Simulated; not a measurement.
# Rh3Hf3, PBE: a self-consistent calculation at fixed positions

Program: an electronic-structure code (development build), plane waves with its own PAW datasets. The cell is a slab in vacuum. It was generated, and needn't be a real material.

## Input

Lengths are in Å, energies in eV and positions fractional. Keys for the starting density, mixing and convergence are left out.

```yaml
crystal:
  lattice:
    - [3.168826, 0.0, 0.0]
    - [0.070182, -3.211572, 0.0]
    - [0.0, 0.0, 22.361011]
  atoms:
    - { symbol: Rh, position: [0.484062, 0.464493, 0.039906] }
    - { symbol: Rh, position: [0.507357, 0.489751, 0.17759] }
    - { symbol: Rh, position: [0.568283, 0.546593, 0.317157] }
    - { symbol: Hf, position: [0.036939, 0.021152, 0.109052] }
    - { symbol: Hf, position: [0.01857, 0.029753, 0.248486] }
    - { symbol: Hf, position: [0.032505, 0.096977, 0.391823] }
kpoints:
  mp_grid: { grid: [6, 6, 1], shift: [0.0, 0.0, 0.0] }
magnetization:
  spin_polarized: false
scf:
  occupations: { method: fermi_dirac }
  lower_state_search: "off"
hamiltonian:
  pseudopotentials: { kind: paw }
  xc: pbe
basis:
  ecutwfc: 420
```

## Result

- Free energy: -66374.3260 eV per cell, -11062.3877 eV per atom (its zero depends on the PAW datasets)
- Energy extrapolated to zero smearing: -66374.2367 eV per cell
- Valence electrons: 129
- k-points at the start of the run: 20
- Spin: not polarised

Electrons near each atom are the smooth valence density's integral over a sphere (radii in Å: Rh 1.40, Hf 1.40). The spheres may overlap, only waves up to 11 Å⁻¹ are summed, and the values aren't ionic charges.

| Atom | Electrons |
|---|---|
| Rh 1 | 16.19 |
| Rh 2 | 16.62 |
| Rh 3 | 16.56 |
| Hf 4 | 24.26 |
| Hf 5 | 24.26 |
| Hf 6 | 23.94 |

Long-wave Fourier components of the smooth valence density, as its integral over the cell times exp(-iG·r), in electrons:

| h k l | d, Å | Re | Im |
|---|---|---|---|
| 0 0 1 | 22.361 | 17.0 | -92.9 |
| 0 0 2 | 11.181 | -21.4 | -9.13 |
| 0 0 3 | 7.454 | 10.0 | -21.4 |
| 0 0 4 | 5.590 | -16.4 | -11.6 |
| 0 0 5 | 4.472 | 3.98 | -6.89 |
| 0 0 6 | 3.727 | -19.9 | -11.2 |
| 0 1 0 | 3.212 | 17.4 | -16.1 |
| 0 0 7 | 3.194 | -0.34 | 20.7 |
| 0 1 1 | 3.179 | -18.1 | -13.7 |
| 0 1 -1 | 3.179 | 1.22 | 17.6 |
| 1 0 0 | 3.168 | 20.4 | -5.79 |
| 1 0 1 | 3.137 | -13.8 | -20.9 |
| 1 0 -1 | 3.137 | -8.69 | 14.6 |
| 0 1 2 | 3.087 | -3.20 | -0.43 |

This state isn't known to be the ground state.
